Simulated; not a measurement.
# Pt4S6Te2, r2SCAN: a self-consistent calculation at fixed positions

Program: an electronic-structure code (development build), plane waves with its own PAW datasets. The cell is a known structure type with other elements put in, at an estimated volume. It was generated, and needn't be a real material.

## Input

Lengths are in Å, energies in eV and positions fractional. Keys for the starting density, mixing and convergence are left out.

```yaml
crystal:
  lattice:
    - [3.355026, 5.721302, 0.0]
    - [3.355026, -5.721302, 0.0]
    - [3.14867, 0.0, -6.928349]
  atoms:
    - { symbol: Pt, position: [0.4844, 0.9346, 0.8692] }
    - { symbol: Pt, position: [0.9346, 0.4844, 0.3692] }
    - { symbol: S, position: [0.8171, 0.0569, 0.5557] }
    - { symbol: S, position: [0.0569, 0.8171, 0.0557] }
    - { symbol: Pt, position: [0.1506, 0.276, 0.906] }
    - { symbol: Pt, position: [0.276, 0.1506, 0.406] }
    - { symbol: Te, position: [0.6013, 0.7987, 0.4] }
    - { symbol: Te, position: [0.7987, 0.6013, 0.9] }
    - { symbol: S, position: [0.7449, 0.2205, 0.0309] }
    - { symbol: S, position: [0.2205, 0.7449, 0.5309] }
    - { symbol: S, position: [0.5036, 0.4138, 0.5972] }
    - { symbol: S, position: [0.4138, 0.5036, 0.0972] }
kpoints:
  mp_grid: { grid: [4, 4, 3], shift: [0.5, 0.5, 0.0] }
magnetization:
  spin_polarized: false
scf:
  occupations: { method: fermi_dirac }
  lower_state_search: "off"
hamiltonian:
  pseudopotentials: { kind: paw }
  xc: r2scan
basis:
  ecutwfc: 500
```

## Result

- Free energy: -69566.9893 eV per cell, -5797.2491 eV per atom (its zero depends on the PAW datasets)
- Energy extrapolated to zero smearing: -69566.8232 eV per cell
- Valence electrons: 140
- k-points at the start of the run: 16
- Spin: not polarised

Electrons near each atom are the smooth valence density's integral over a sphere (radii in Å: Pt 1.40, S 1.32, Te 1.40). The spheres may overlap, only waves up to 11 Å⁻¹ are summed, and the values aren't ionic charges.

| Atom | Electrons |
|---|---|
| Pt 1 | 16.75 |
| Pt 2 | 16.75 |
| S 3 | 5.35 |
| S 4 | 5.35 |
| Pt 5 | 16.76 |
| Pt 6 | 16.76 |
| Te 7 | 14.20 |
| Te 8 | 14.20 |
| S 9 | 5.36 |
| S 10 | 5.36 |
| S 11 | 5.30 |
| S 12 | 5.30 |

Long-wave Fourier components of the smooth valence density, as its integral over the cell times exp(-iG·r), in electrons:

| h k l | d, Å | Re | Im |
|---|---|---|---|
| 1 -1 0 | 5.721 | 0.18 | 0.00 |
| 0 1 0 | 5.389 | -2.97 | -2.27 |
| 1 0 0 | 5.389 | -2.97 | -2.27 |
| 0 1 1 | 5.291 | -2.76 | 5.17 |
| 1 0 1 | 5.291 | 2.76 | -5.17 |
| 1 -1 1 | 4.412 | -4.25 | 1.44 |
| 1 -1 -1 | 4.412 | 4.25 | 1.44 |
| 0 1 -1 | 3.656 | -2.34 | -7.96 |
| 1 0 -1 | 3.656 | 2.34 | 7.96 |
| 0 1 2 | 3.566 | 3.33 | -1.34 |
| 1 0 2 | 3.566 | 3.33 | -1.34 |
| 0 0 2 | 3.464 | 26.7 | 54.2 |
| 1 -2 0 | 3.235 | -1.85 | 26.5 |
| 2 -1 0 | 3.235 | -1.85 | -26.5 |

This state isn't known to be the ground state.
